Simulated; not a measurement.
# Bi2K6, a composed functional: a self-consistent calculation at fixed positions

Program: an electronic-structure code (development build), plane waves with its own PAW datasets. The cell is a slab in vacuum. It was generated, and needn't be a real material.

## Input

Lengths are in Å, energies in eV and positions fractional. Keys for the starting density, mixing and convergence are left out.

```yaml
crystal:
  lattice:
    - [15.254284, 0.0, 0.0]
    - [-0.073163, -6.17639, 0.0]
    - [0.0, 0.0, 20.26334263]
  atoms:
    - { symbol: Bi, position: [0.355123, 0.828587, 0.4926917] }
    - { symbol: Bi, position: [0.970052, 0.797845, 0.56571257] }
    - { symbol: K, position: [0.292734, 0.278783, 0.43158251] }
    - { symbol: K, position: [0.783717, 0.864531, 0.4194767] }
    - { symbol: K, position: [0.789943, 0.330957, 0.58052331] }
    - { symbol: K, position: [0.102078, 0.81295, 0.44197301] }
    - { symbol: K, position: [0.934515, 0.307893, 0.4316045] }
    - { symbol: K, position: [0.513338, 0.364342, 0.50794378] }
kpoints:
  mp_grid: { grid: [2, 3, 1], shift: [0.0, 0.0, 0.0] }
magnetization:
  spin_polarized: false
scf:
  occupations: { method: fermi_dirac }
  lower_state_search: "off"
hamiltonian:
  pseudopotentials: { kind: paw }
  xc: { exchange: pbe, correlation: lda }
efield:
  axis: 3
  dipole_correction: true
basis:
  ecutwfc: 420
```

## Result

- Free energy: -34339.3190 eV per cell, -4292.4149 eV per atom (its zero depends on the PAW datasets)
- Energy extrapolated to zero smearing: -34339.1467 eV per cell
- Valence electrons: 84
- k-points at the start of the run: 4
- Spin: not polarised

Electrons near each atom are the smooth valence density's integral over a sphere (radii in Å: Bi 1.40, K 1.40). The spheres may overlap, only waves up to 11 Å⁻¹ are summed, and the values aren't ionic charges.

| Atom | Electrons |
|---|---|
| Bi 1 | 12.83 |
| Bi 2 | 12.79 |
| K 3 | 7.84 |
| K 4 | 7.81 |
| K 5 | 7.79 |
| K 6 | 7.84 |
| K 7 | 7.82 |
| K 8 | 7.79 |

Long-wave Fourier components of the smooth valence density, as the integral over the cell of the density times exp(-iG·r), in electrons:

| h k l | d, Å | Re | Im |
|---|---|---|---|
| 0 0 1 | 20.263 | -76.9 | -4.67 |
| 1 0 0 | 15.253 | 13.4 | -1.54 |
| 1 0 1 | 12.187 | -15.8 | 4.29 |
| 1 0 -1 | 12.187 | -5.24 | 1.67 |
| 0 0 2 | 10.132 | 58.2 | 8.12 |
| 1 0 2 | 8.440 | 12.5 | -8.81 |
| 1 0 -2 | 8.440 | -6.44 | -4.46 |
| 2 0 0 | 7.627 | 3.89 | 26.6 |
| 2 0 1 | 7.138 | -4.62 | -18.9 |
| 2 0 -1 | 7.138 | -4.27 | -29.9 |
| 0 0 3 | 6.754 | -33.9 | -9.84 |
| 0 1 0 | 6.176 | 5.31 | 10.0 |
| 1 0 3 | 6.176 | -5.01 | 13.2 |
| 1 0 -3 | 6.176 | 18.4 | 8.60 |

This state isn't known to be the ground state.
